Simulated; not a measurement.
# EuSi2Al2, r2SCAN with spin-orbit coupling: a self-consistent calculation at fixed positions

Program: an electronic-structure code (development build), plane waves with its own PAW datasets. The cell is strained, with displaced atoms. It was generated, and needn't be a real material.

## Input

Lengths are in Å, energies in eV and positions fractional. Keys for the starting density, mixing and convergence are left out.

```yaml
crystal:
  lattice:
    - [2.069312, 3.631069, -0.014284]
    - [-2.138438, 3.670979, -0.030048]
    - [0.027368, -0.044438, 7.329248]
  atoms:
    - { symbol: Eu, position: [0.99209, 0.962894, 0.99674], spin: 7, spin_axis: [0.00373, -0.00606, 0.99997] }
    - { symbol: Si, position: [0.381738, 0.323642, 0.252441] }
    - { symbol: Si, position: [0.706639, 0.582303, 0.727082] }
    - { symbol: Al, position: [0.333943, 0.357579, 0.631443] }
    - { symbol: Al, position: [0.654199, 0.701902, 0.361872] }
kpoints:
  mp_grid: { grid: [5, 5, 3], shift: [0.5, 0.5, 0.0] }
magnetization:
  noncollinear: true
  spin_orbit: true
scf:
  occupations: { method: fermi_dirac }
hamiltonian:
  pseudopotentials: { kind: paw_fr }
  xc: r2scan
basis:
  ecutwfc: 500
```

## Result

- Free energy: -11121.5845 eV per cell, -2224.3169 eV per atom (its zero depends on the PAW datasets)
- Energy extrapolated to zero smearing: -11121.5508 eV per cell
- Valence electrons: 31
- k-points at the start of the run: 75
- Spin: spinor wavefunctions
- Total spin moment of the cell: about (0.0, 0.0, 6.9) μB

Electrons near each atom are the smooth valence density's integral over a sphere (radii in Å: Eu 1.40, Si 1.40, Al 1.40). The spheres may overlap, only waves up to 11 Å⁻¹ are summed, and the values aren't ionic charges. The spin moments are the program's own, under a smooth weight round each atom that overlaps its neighbours', so an atom can show some of a neighbour's spin and they needn't add up to the total.

| Atom | Electrons | Spin moment (x, y, z), μB |
|---|---|---|
| Eu 1 | 14.81 | 0.02, -0.04, 6.39 |
| Si 2 | 3.42 | 0.00, 0.00, -0.02 |
| Si 3 | 3.48 | 0.00, 0.00, -0.02 |
| Al 4 | 2.11 | 0.00, 0.00, 0.00 |
| Al 5 | 2.03 | 0.00, 0.00, -0.01 |

Long-wave Fourier components of the smooth valence density, as its integral over the cell times exp(-iG·r), in electrons:

| h k l | d, Å | Re | Im |
|---|---|---|---|
| 0 0 1 | 7.329 | 11.6 | 0.21 |
| 0 1 0 | 3.675 | 7.79 | 2.04 |
| 0 0 2 | 3.664 | 7.53 | -0.01 |
| 1 1 0 | 3.650 | 9.01 | 3.27 |
| 1 0 0 | 3.616 | 8.48 | 1.07 |
| 0 1 -1 | 3.302 | 12.0 | 2.87 |
| 1 1 -1 | 3.283 | 8.65 | 2.63 |
| 0 1 1 | 3.269 | 9.60 | 1.76 |
| 1 1 1 | 3.252 | 12.2 | 3.41 |
| 1 0 1 | 3.243 | 9.42 | 1.26 |
| 1 0 -1 | 3.242 | 12.3 | -0.54 |
| 0 1 -2 | 2.611 | 9.48 | 1.60 |
| 1 1 -2 | 2.602 | 8.49 | 2.04 |
| 0 1 2 | 2.579 | 8.72 | 2.77 |

This state isn't known to be the ground state.
